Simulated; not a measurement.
# Hg8O4Cl4, PBE: a self-consistent calculation at fixed positions

Program: an electronic-structure code (development build), plane waves with its own PAW datasets. The cell is disordered. It was generated, and needn't be a real material.

## Input

Lengths are in Å, energies in eV and positions fractional. Keys for the starting density, mixing and convergence are left out.

```yaml
crystal:
  lattice:
    - [6.070371, -0.628161, 0.251527]
    - [0.071852, 7.927641, 0.238466]
    - [-0.426375, -1.337071, 6.906956]
  atoms:
    - { symbol: Hg, position: [0.13466, 0.60365, 0.173929] }
    - { symbol: Hg, position: [0.390206, 0.360126, 0.907735] }
    - { symbol: Hg, position: [0.621546, 0.025073, 0.494561] }
    - { symbol: Hg, position: [0.153722, 0.988008, 0.216186] }
    - { symbol: Hg, position: [0.806031, 0.58463, 0.841825] }
    - { symbol: Hg, position: [0.994302, 0.800395, 0.55052] }
    - { symbol: Hg, position: [0.580941, 0.907811, 0.00259] }
    - { symbol: Hg, position: [0.521, 0.637993, 0.464242] }
    - { symbol: O, position: [0.718184, 0.477176, 0.167375] }
    - { symbol: O, position: [0.284572, 0.705144, 0.772237] }
    - { symbol: O, position: [0.047788, 0.289699, 0.207939] }
    - { symbol: O, position: [0.13453, 0.456712, 0.654372] }
    - { symbol: Cl, position: [0.362099, 0.291258, 0.437213] }
    - { symbol: Cl, position: [0.803052, 0.36625, 0.464534] }
    - { symbol: Cl, position: [0.072751, 0.156109, 0.65982] }
    - { symbol: Cl, position: [0.800424, 0.229043, 0.941786] }
kpoints:
  mp_grid: { grid: [3, 3, 3], shift: [0.0, 0.5, 0.0] }
magnetization:
  spin_polarized: false
scf:
  occupations: { method: fermi_dirac }
  lower_state_search: "off"
hamiltonian:
  pseudopotentials: { kind: paw }
  xc: pbe
basis:
  ecutwfc: 420
```

## Result

- Free energy: -117077.9176 eV per cell, -7317.3699 eV per atom (its zero depends on the PAW datasets)
- Energy extrapolated to zero smearing: -117077.7323 eV per cell
- Valence electrons: 212
- k-points at the start of the run: 14
- Spin: not polarised

Electrons near each atom are the smooth valence density's integral over a sphere (radii in Å: Hg 1.40, O 0.95, Cl 1.28). The spheres may overlap, only waves up to 11 Å⁻¹ are summed, and the values aren't ionic charges.

| Atom | Electrons |
|---|---|
| Hg 1 | 18.42 |
| Hg 2 | 18.37 |
| Hg 3 | 18.45 |
| Hg 4 | 18.43 |
| Hg 5 | 18.42 |
| Hg 6 | 18.44 |
| Hg 7 | 18.43 |
| Hg 8 | 18.39 |
| O 9 | 5.31 |
| O 10 | 5.28 |
| O 11 | 5.29 |
| O 12 | 5.28 |
| Cl 13 | 6.10 |
| Cl 14 | 6.05 |
| Cl 15 | 6.13 |
| Cl 16 | 6.06 |

Long-wave Fourier components of the smooth valence density, as its integral over the cell times exp(-iG·r), in electrons:

| h k l | d, Å | Re | Im |
|---|---|---|---|
| 0 1 0 | 7.794 | -12.3 | 21.9 |
| 0 0 1 | 6.956 | -4.96 | -4.45 |
| 1 0 0 | 6.081 | -1.81 | -0.38 |
| 0 1 -1 | 5.663 | -14.4 | 4.06 |
| 1 -1 0 | 5.029 | 1.22 | -2.75 |
| 0 1 1 | 4.818 | -11.4 | -25.2 |
| 1 0 -1 | 4.614 | 15.1 | 1.89 |
| 1 1 0 | 4.590 | -10.8 | 10.3 |
| 1 0 1 | 4.544 | -22.2 | -14.2 |
| 1 -1 1 | 4.264 | -5.66 | 8.06 |
| 1 1 -1 | 4.034 | -3.81 | 7.20 |
| 1 -1 -1 | 3.909 | -8.05 | -12.7 |
| 0 2 0 | 3.897 | 18.4 | -2.18 |
| 0 2 -1 | 3.661 | 14.4 | 35.2 |

This state isn't known to be the ground state.
